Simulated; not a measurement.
# TlCsF6Bi, PBEsol: a self-consistent calculation at fixed positions

Program: an electronic-structure code (development build), plane waves with its own PAW datasets. The cell is a crystal's, with a point defect. It was generated, and needn't be a real material.

## Input

Lengths are in Å, energies in eV and positions fractional. Keys for the starting density, mixing and convergence are left out.

```yaml
crystal:
  lattice:
    - [-0.000864, 4.785369, 4.784227]
    - [4.781886, 0.000566, 4.782797]
    - [4.78278, 4.784833, -0.000328]
  atoms:
    - { symbol: Tl, position: [0.48048, 0.471903, 0.479343] }
    - { symbol: Cs, position: [0.235258, 0.255835, 0.230498] }
    - { symbol: F, position: [0.77871, 0.281913, 0.210701] }
    - { symbol: F, position: [0.204821, 0.830531, 0.22289] }
    - { symbol: F, position: [0.269443, 0.738831, 0.782107] }
    - { symbol: F, position: [0.767253, 0.248769, 0.777114] }
    - { symbol: F, position: [0.238335, 0.207868, 0.787122] }
    - { symbol: F, position: [0.765446, 0.775503, 0.223614] }
    - { symbol: Bi, position: [0.001858, 0.022523, 0.94962] }
kpoints:
  mp_grid: { grid: [3, 3, 3], shift: [0.0, 0.0, 0.0] }
magnetization:
  spin_polarized: false
scf:
  occupations: { method: fermi_dirac, width: 0.024 }
  lower_state_search: "off"
hamiltonian:
  pseudopotentials: { kind: paw }
  xc: pbesol
basis:
  ecutwfc: 420
```

## Result

- Free energy: -33928.1831 eV per cell, -3769.7981 eV per atom (its zero depends on the PAW datasets)
- Energy extrapolated to zero smearing: -33928.1800 eV per cell
- Valence electrons: 79
- k-points at the start of the run: 14
- Spin: not polarised

Electrons near each atom are the smooth valence density's integral over a sphere (radii in Å: Tl 1.40, Cs 1.40, F 0.96, Bi 1.40). The spheres may overlap, only waves up to 11 Å⁻¹ are summed, and the values aren't ionic charges.

| Atom | Electrons |
|---|---|
| Tl 1 | 11.08 |
| Cs 2 | 6.68 |
| F 3 | 6.63 |
| F 4 | 6.62 |
| F 5 | 6.63 |
| F 6 | 6.71 |
| F 7 | 6.70 |
| F 8 | 6.61 |
| Bi 9 | 12.84 |

Long-wave Fourier components of the smooth valence density, as its integral over the cell times exp(-iG·r), in electrons:

| h k l | d, Å | Re | Im |
|---|---|---|---|
| 1 0 0 | 5.525 | 6.07 | -7.36 |
| 0 0 1 | 5.524 | 9.47 | -4.00 |
| 1 1 1 | 5.524 | 4.54 | 3.28 |
| 0 1 0 | 5.523 | 5.44 | -9.98 |
| 1 0 1 | 4.785 | 27.8 | 1.16 |
| 1 1 0 | 4.784 | 27.3 | -4.43 |
| 0 1 1 | 4.783 | 27.0 | 1.89 |
| 2 1 1 | 3.383 | 7.19 | 3.33 |
| 1 0 -1 | 3.383 | 8.99 | -0.17 |
| 1 1 2 | 3.383 | 7.36 | 12.6 |
| 1 -1 0 | 3.383 | 10.1 | -2.01 |
| 0 1 -1 | 3.383 | 9.18 | -3.24 |
| 1 2 1 | 3.382 | 7.01 | 2.86 |
| 2 0 1 | 2.885 | -7.47 | 1.86 |

This state isn't known to be the ground state.
